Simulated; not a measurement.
# Ru2As4, PBE: a self-consistent calculation at fixed positions

Program: an electronic-structure code (development build), plane waves with its own PAW datasets. The cell is a known structure type with other elements put in, at an estimated volume. It was generated, and needn't be a real material.

## Input

Lengths are in Å, energies in eV and positions fractional. Keys for the starting density, mixing and convergence are left out.

```yaml
crystal:
  lattice:
    - [5.693463, 0.0, 0.0]
    - [0.0, 5.693463, 0.0]
    - [0.0, 0.0, 3.931158]
  atoms:
    - { symbol: Ru, position: [0.0, 0.0, 0.0] }
    - { symbol: Ru, position: [0.5, 0.5, 0.5] }
    - { symbol: As, position: [0.3053, 0.3053, 0.0] }
    - { symbol: As, position: [0.1947, 0.8053, 0.5] }
    - { symbol: As, position: [0.6947, 0.6947, 0.0] }
    - { symbol: As, position: [0.8053, 0.1947, 0.5] }
kpoints:
  mp_grid: { grid: [3, 3, 5], shift: [0.5, 0.5, 0.5] }
magnetization:
  spin_polarized: false
scf:
  occupations: { method: fermi_dirac, width: 0.0657 }
  lower_state_search: "off"
hamiltonian:
  pseudopotentials: { kind: paw }
  xc: pbe
basis:
  ecutwfc: 420
```

## Result

- Free energy: -31181.5462 eV per cell, -5196.9244 eV per atom (its zero depends on the PAW datasets)
- Energy extrapolated to zero smearing: -31181.5127 eV per cell
- Valence electrons: 92
- k-points at the start of the run: 9
- Spin: not polarised

Electrons near each atom are the smooth valence density's integral over a sphere (radii in Å: Ru 1.40, As 1.40). The spheres may overlap, only waves up to 11 Å⁻¹ are summed, and the values aren't ionic charges.

| Atom | Electrons |
|---|---|
| Ru 1 | 15.33 |
| Ru 2 | 15.33 |
| As 3 | 13.97 |
| As 4 | 13.97 |
| As 5 | 13.97 |
| As 6 | 13.97 |

Long-wave Fourier components of the smooth valence density, as its integral over the cell times exp(-iG·r), in electrons:

| h k l | d, Å | Re | Im |
|---|---|---|---|
| 1 1 0 | 4.026 | 29.4 | 0.00 |
| 1 -1 0 | 4.026 | 29.4 | 0.00 |
| 0 1 1 | 3.235 | 6.35 | 0.00 |
| 0 1 -1 | 3.235 | 6.35 | 0.00 |
| 1 0 1 | 3.235 | 6.35 | 0.00 |
| 1 0 -1 | 3.235 | 6.35 | 0.00 |
| 0 2 0 | 2.847 | -11.3 | 0.00 |
| 2 0 0 | 2.847 | -11.3 | 0.00 |
| 1 1 1 | 2.813 | -33.7 | 0.00 |
| 1 1 -1 | 2.813 | -33.7 | 0.00 |
| 1 -1 1 | 2.813 | 33.7 | 0.00 |
| 1 -1 -1 | 2.813 | 33.7 | 0.00 |
| 1 2 0 | 2.546 | 21.3 | 0.00 |
| 1 -2 0 | 2.546 | -21.3 | 0.00 |

This state isn't known to be the ground state.
